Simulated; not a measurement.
# As4Te6, a composed functional: a self-consistent calculation at fixed positions

Program: an electronic-structure code (development build), plane waves with its own PAW datasets. The cell is a crystal's, with a point defect. It was generated, and needn't be a real material.

## Input

Lengths are in Å, energies in eV and positions fractional. Keys for the starting density, mixing and convergence are left out.

```yaml
crystal:
  lattice:
    - [0.181731, 4.247398, 0.200136]
    - [6.986667, -1.799428, -0.01873]
    - [0.761519, -0.449734, -9.979706]
  atoms:
    - { symbol: As, position: [0.599093, 0.233027, 0.57026] }
    - { symbol: As, position: [0.408749, 0.762123, 0.438364] }
    - { symbol: Te, position: [0.214869, 0.41201, 0.857224] }
    - { symbol: As, position: [0.77312, 0.597676, 0.133759] }
    - { symbol: Te, position: [0.040662, 0.06702, 0.707107] }
    - { symbol: Te, position: [0.973533, 0.938885, 0.29654] }
    - { symbol: Te, position: [0.757261, 0.544894, 0.663735] }
    - { symbol: As, position: [0.220621, 0.448875, 0.343634] }
    - { symbol: Te, position: [0.377014, 0.744587, 0.9789] }
    - { symbol: Te, position: [0.609296, 0.260749, 0.033517] }
kpoints:
  mp_grid: { grid: [4, 3, 2], shift: [0.5, 0.5, 0.5] }
magnetization:
  spin_polarized: false
scf:
  occupations: { method: methfessel_paxton, width: 0.2437 }
  lower_state_search: "off"
hamiltonian:
  pseudopotentials: { kind: paw }
  xc: { exchange: { rpbe: 0.83, b88: 0.17 }, correlation: lyp }
basis:
  ecutwfc: 420
```

## Result

- Free energy: -61368.3888 eV per cell, -6136.8389 eV per atom (its zero depends on the PAW datasets)
- Energy extrapolated to zero smearing: -61368.3846 eV per cell
- Valence electrons: 156
- k-points at the start of the run: 12
- Spin: not polarised

Electrons near each atom are the smooth valence density's integral over a sphere (radii in Å: As 1.40, Te 1.40). The spheres may overlap, only waves up to 11 Å⁻¹ are summed, and the values aren't ionic charges.

| Atom | Electrons |
|---|---|
| As 1 | 13.97 |
| As 2 | 13.88 |
| Te 3 | 14.18 |
| As 4 | 13.93 |
| Te 5 | 14.11 |
| Te 6 | 14.05 |
| Te 7 | 14.22 |
| As 8 | 13.79 |
| Te 9 | 14.18 |
| Te 10 | 14.18 |

Long-wave Fourier components of the smooth valence density, as its integral over the cell times exp(-iG·r), in electrons:

| h k l | d, Å | Re | Im |
|---|---|---|---|
| 0 0 1 | 9.954 | -1.72 | 1.65 |
| 0 1 0 | 7.040 | -22.7 | -0.37 |
| 0 1 1 | 5.950 | 9.55 | -0.47 |
| 0 1 -1 | 5.565 | -31.3 | 2.18 |
| 0 0 2 | 4.977 | 4.35 | -2.00 |
| 0 1 2 | 4.207 | -16.0 | 2.47 |
| 1 0 0 | 4.152 | -7.08 | -0.94 |
| 1 -1 0 | 3.941 | 6.62 | -0.04 |
| 0 1 -2 | 3.935 | 5.84 | 2.61 |
| 1 0 -1 | 3.934 | -3.98 | 0.70 |
| 1 -1 -1 | 3.808 | -6.10 | -1.99 |
| 1 0 1 | 3.738 | -4.11 | 0.05 |
| 1 -1 1 | 3.536 | -0.02 | -2.47 |
| 0 2 0 | 3.520 | -1.76 | -0.46 |

This state isn't known to be the ground state.
